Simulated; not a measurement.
# Cl6K2Hf, Hartree-Fock: a self-consistent calculation at fixed positions

Program: an electronic-structure code (development build), plane waves with its own PAW datasets. The cell is a known structure type with other elements put in, at an estimated volume. It was generated, and needn't be a real material.

## Input

Lengths are in Å, energies in eV and positions fractional. Keys for the starting density, mixing and convergence are left out.

```yaml
crystal:
  lattice:
    - [0.0, 4.801091, 4.801091]
    - [4.801091, 0.0, 4.801091]
    - [4.801091, 4.801091, 0.0]
  atoms:
    - { symbol: Cl, position: [0.764, 0.236, 0.236] }
    - { symbol: Cl, position: [0.236, 0.764, 0.236] }
    - { symbol: Cl, position: [0.236, 0.764, 0.764] }
    - { symbol: Cl, position: [0.764, 0.236, 0.764] }
    - { symbol: Cl, position: [0.236, 0.236, 0.764] }
    - { symbol: Cl, position: [0.764, 0.764, 0.236] }
    - { symbol: K, position: [0.25, 0.25, 0.25] }
    - { symbol: K, position: [0.75, 0.75, 0.75] }
    - { symbol: Hf, position: [0.0, 0.0, 0.0] }
kpoints:
  mp_grid: { grid: [2, 2, 2], shift: [0, 0, 0] }
magnetization:
  spin_polarized: false
scf:
  occupations: { method: gaussian, width: 0.1244 }
hamiltonian:
  pseudopotentials: { kind: paw }
  xc: hf
basis:
  ecutwfc: 420
```

## Result

The hybrid ran on the mesh above. Its free energy and density were then corrected to a 3×3×3 mesh, by adding the change that a PBE run showed between the two meshes.

- Free energy: -25047.6993 eV per cell, -2783.0777 eV per atom (its zero depends on the PAW datasets)
- Valence electrons: 86
- k-points at the start of the run: 3
- Spin: not polarised

Electrons near each atom are the smooth valence density's integral over a sphere (radii in Å: Cl 1.28, K 1.40, Hf 1.40). The spheres may overlap, only waves up to 11 Å⁻¹ are summed, and the values aren't ionic charges.

| Atom | Electrons |
|---|---|
| Cl 1 | 6.45 |
| Cl 2 | 6.45 |
| Cl 3 | 6.45 |
| Cl 4 | 6.45 |
| Cl 5 | 6.45 |
| Cl 6 | 6.45 |
| K 7 | 7.80 |
| K 8 | 7.80 |
| Hf 9 | 24.54 |

Long-wave Fourier components of the smooth valence density, as its integral over the cell times exp(-iG·r), in electrons:

| h k l | d, Å | Re | Im |
|---|---|---|---|
| 0 0 1 | 5.544 | 25.4 | 0.00 |
| 0 1 0 | 5.544 | 25.4 | 0.00 |
| 1 0 0 | 5.544 | 25.4 | 0.00 |
| 1 1 1 | 5.544 | 25.4 | 0.00 |
| 0 1 1 | 4.801 | 19.0 | 0.00 |
| 1 0 1 | 4.801 | 19.0 | 0.00 |
| 1 1 0 | 4.801 | 19.0 | 0.00 |
| 0 1 -1 | 3.395 | 21.6 | 0.00 |
| 1 0 -1 | 3.395 | 21.6 | 0.00 |
| 1 1 2 | 3.395 | 21.6 | 0.00 |
| 1 2 1 | 3.395 | 21.6 | 0.00 |
| 1 -1 0 | 3.395 | 21.6 | 0.00 |
| 2 1 1 | 3.395 | 21.6 | 0.00 |
| 0 1 2 | 2.895 | 16.2 | 0.00 |

This state isn't known to be the ground state.
